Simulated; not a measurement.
# Cu2La2P4, r2SCAN: a self-consistent calculation at fixed positions

Program: an electronic-structure code (development build), plane waves with its own PAW datasets. The cell is a known structure type with other elements put in, then strained and with its atoms displaced. It was generated, and needn't be a real material.

## Input

Lengths are in Å, energies in eV and positions fractional. Keys for the starting density, mixing and convergence are left out.

```yaml
crystal:
  lattice:
    - [3.96056, -0.005434, -0.005587]
    - [-0.005434, 3.954252, -0.002535]
    - [-0.013826, -0.006272, 9.770246]
  atoms:
    - { symbol: Cu, position: [0.799499, 0.248298, 0.013765] }
    - { symbol: Cu, position: [0.243308, 0.809771, 0.994904] }
    - { symbol: La, position: [0.228465, 0.247385, 0.764313] }
    - { symbol: La, position: [0.817142, 0.767322, 0.222329] }
    - { symbol: P, position: [0.229883, 0.18568, 0.337726] }
    - { symbol: P, position: [0.642974, 0.787281, 0.698296] }
    - { symbol: P, position: [0.786215, 0.255038, 0.473086] }
    - { symbol: P, position: [0.270447, 0.746246, 0.533389] }
kpoints:
  mp_grid: { grid: [5, 5, 2], shift: [0.0, 0.5, 0.0] }
magnetization:
  spin_polarized: false
scf:
  occupations: { method: fermi_dirac }
  lower_state_search: "off"
hamiltonian:
  pseudopotentials: { kind: paw }
  xc: r2scan
basis:
  ecutwfc: 500
```

## Result

- Free energy: -28827.9479 eV per cell, -3603.4935 eV per atom (its zero depends on the PAW datasets)
- Energy extrapolated to zero smearing: -28827.8858 eV per cell
- Valence electrons: 80
- k-points at the start of the run: 26
- Spin: not polarised

Electrons near each atom are the smooth valence density's integral over a sphere (radii in Å: Cu 1.40, La 1.40, P 1.39). The spheres may overlap, only waves up to 11 Å⁻¹ are summed, and the values aren't ionic charges.

| Atom | Electrons |
|---|---|
| Cu 1 | 18.44 |
| Cu 2 | 18.43 |
| La 3 | 8.43 |
| La 4 | 8.38 |
| P 5 | 4.80 |
| P 6 | 4.88 |
| P 7 | 4.53 |
| P 8 | 4.57 |

Long-wave Fourier components of the smooth valence density, as its integral over the cell times exp(-iG·r), in electrons:

| h k l | d, Å | Re | Im |
|---|---|---|---|
| 0 0 1 | 9.770 | 26.7 | -0.25 |
| 0 0 2 | 4.885 | 21.9 | -2.32 |
| 1 0 0 | 3.961 | 7.75 | -1.91 |
| 0 1 0 | 3.954 | 8.50 | -0.97 |
| 1 0 -1 | 3.674 | -2.78 | 4.19 |
| 0 1 -1 | 3.667 | 2.07 | 0.42 |
| 1 0 1 | 3.667 | 14.8 | -3.66 |
| 0 1 1 | 3.664 | 8.98 | -0.81 |
| 0 0 3 | 3.257 | 26.8 | -4.12 |
| 1 0 -2 | 3.081 | -2.54 | -0.53 |
| 0 1 -2 | 3.075 | 1.56 | -1.92 |
| 1 0 2 | 3.072 | 10.5 | -0.71 |
| 0 1 2 | 3.072 | 6.80 | -0.80 |
| 1 -1 0 | 2.802 | -19.9 | -0.55 |

This state isn't known to be the ground state.
